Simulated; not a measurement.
# Ba6N4Ge4, r2SCAN: a self-consistent calculation at fixed positions

Program: an electronic-structure code (development build), plane waves with its own PAW datasets. The cell is strained, with displaced atoms. It was generated, and needn't be a real material.

## Input

Lengths are in Å, energies in eV and positions fractional. Keys for the starting density, mixing and convergence are left out.

```yaml
crystal:
  lattice:
    - [9.123706, 0.024985, 0.176728]
    - [0.01051, 3.973997, -0.042568]
    - [-3.669989, -0.108237, 9.067458]
  atoms:
    - { symbol: Ba, position: [0.032507, 0.186222, 0.182738] }
    - { symbol: Ba, position: [0.992596, 0.743861, 0.825165] }
    - { symbol: "N", position: [0.08261, 0.283513, 0.703854] }
    - { symbol: "N", position: [0.942888, 0.704575, 0.322979] }
    - { symbol: "N", position: [0.167665, 0.211178, 0.020804] }
    - { symbol: "N", position: [0.791221, 0.838991, 0.986491] }
    - { symbol: Ge, position: [0.253546, 0.256853, 0.843801] }
    - { symbol: Ge, position: [0.755047, 0.755737, 0.17672] }
    - { symbol: Ge, position: [0.408874, 0.308568, 0.442929] }
    - { symbol: Ge, position: [0.568639, 0.775839, 0.557201] }
    - { symbol: Ba, position: [0.618518, 0.245477, 0.85557] }
    - { symbol: Ba, position: [0.383604, 0.76399, 0.139574] }
    - { symbol: Ba, position: [0.808049, 0.280673, 0.44737] }
    - { symbol: Ba, position: [0.181764, 0.761295, 0.571886] }
kpoints:
  mp_grid: { grid: [2, 5, 2], shift: [0.5, 0.0, 0.0] }
magnetization:
  spin_polarized: false
scf:
  occupations: { method: fermi_dirac }
  lower_state_search: "off"
hamiltonian:
  pseudopotentials: { kind: paw }
  xc: r2scan
basis:
  ecutwfc: 500
```

## Result

- Free energy: -54545.0393 eV per cell, -3896.0742 eV per atom (its zero depends on the PAW datasets)
- Energy extrapolated to zero smearing: -54544.9859 eV per cell
- Valence electrons: 136
- k-points at the start of the run: 10
- Spin: not polarised

Electrons near each atom are the smooth valence density's integral over a sphere (radii in Å: Ba 1.40, N 1.02, Ge 1.40). The spheres may overlap, only waves up to 11 Å⁻¹ are summed, and the values aren't ionic charges.

| Atom | Electrons |
|---|---|
| Ba 1 | 7.56 |
| Ba 2 | 7.55 |
| N 3 | 5.12 |
| N 4 | 4.92 |
| N 5 | 4.79 |
| N 6 | 4.79 |
| Ge 7 | 13.82 |
| Ge 8 | 13.47 |
| Ge 9 | 13.01 |
| Ge 10 | 13.01 |
| Ba 11 | 7.49 |
| Ba 12 | 7.43 |
| Ba 13 | 7.44 |
| Ba 14 | 7.50 |

Long-wave Fourier components of the smooth valence density, as the integral over the cell of the density times exp(-iG·r), in electrons:

| h k l | d, Å | Re | Im |
|---|---|---|---|
| 0 0 1 | 9.135 | -3.09 | 0.17 |
| 1 0 0 | 8.524 | 0.18 | -2.93 |
| 1 0 -1 | 7.768 | -0.76 | 0.16 |
| 1 0 1 | 5.351 | 31.1 | -1.25 |
| 1 0 -2 | 4.803 | -27.0 | -1.58 |
| 0 0 2 | 4.568 | 6.86 | 1.54 |
| 2 0 -1 | 4.532 | -40.6 | -3.89 |
| 2 0 0 | 4.262 | -6.99 | -1.87 |
| 0 1 0 | 3.973 | 0.70 | 0.42 |
| 2 0 -2 | 3.884 | 13.8 | 3.37 |
| 0 1 -1 | 3.673 | -5.67 | -2.15 |
| 0 1 1 | 3.615 | 20.3 | -2.27 |
| 1 -1 0 | 3.605 | 29.7 | 4.06 |
| 1 1 0 | 3.597 | -25.8 | 2.43 |

This state isn't known to be the ground state.
